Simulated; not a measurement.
# Hf, r2SCAN: a self-consistent calculation at fixed positions

Program: an electronic-structure code (development build), plane waves with its own PAW datasets. The system is an isolated atom, molecule or cluster in a periodic box.

## Input

Lengths are in Å, energies in eV and positions fractional. Keys for the starting density, mixing and convergence are left out.

```yaml
crystal:
  lattice:
    - [8.02317, 0.0, 0.0]
    - [0.0, 8.02317, 0.0]
    - [0.0, 0.0, 8.02317]
  atoms:
    - { symbol: Hf, position: [0.5, 0.5, 0.5], spin: 2.0 }
kpoints:
  mp_grid: { grid: [1, 1, 1], shift: [0.0, 0.0, 0.0] }
magnetization:
  spin_polarized: true
scf:
  occupations: { method: fermi_dirac, width: 0.0175 }
hamiltonian:
  pseudopotentials: { kind: paw }
  xc: r2scan
basis:
  ecutwfc: 500
```

## Result

- Free energy: -15726.8520 eV per cell, -15726.8520 eV per atom (its zero depends on the PAW datasets)
- Energy extrapolated to zero smearing: -15726.8520 eV per cell
- Valence electrons: 26
- k-points at the start of the run: 1
- Spin: collinear
- Total spin moment of the cell: about 2.0 μB

Electrons near each atom are the smooth valence density's integral over a sphere (radii in Å: Hf 1.40). The spheres may overlap, only waves up to 11 Å⁻¹ are summed, and the values aren't ionic charges. The spin moments are the program's own, from other spheres that don't overlap.

| Atom | Electrons | Spin moment, μB |
|---|---|---|
| Hf 1 | 23.67 | 2.01 |

Long-wave Fourier components of the smooth valence density, as its integral over the cell times exp(-iG·r), in electrons:

| h k l | d, Å | Re | Im |
|---|---|---|---|
| 0 0 1 | 8.023 | -24.1 | 0.00 |
| 0 1 0 | 8.023 | -24.1 | 0.00 |
| 1 0 0 | 8.023 | -24.1 | 0.00 |
| 0 1 1 | 5.673 | 22.6 | 0.00 |
| 0 1 -1 | 5.673 | 22.6 | 0.00 |
| 1 0 1 | 5.673 | 22.6 | 0.00 |
| 1 0 -1 | 5.673 | 22.6 | 0.00 |
| 1 1 0 | 5.673 | 22.6 | 0.00 |
| 1 -1 0 | 5.673 | 22.6 | 0.00 |
| 1 1 1 | 4.632 | -21.3 | 0.00 |
| 1 1 -1 | 4.632 | -21.3 | 0.00 |
| 1 -1 1 | 4.632 | -21.3 | 0.00 |
| 1 -1 -1 | 4.632 | -21.3 | 0.00 |
| 0 0 2 | 4.012 | 20.3 | 0.00 |

This state isn't known to be the ground state.
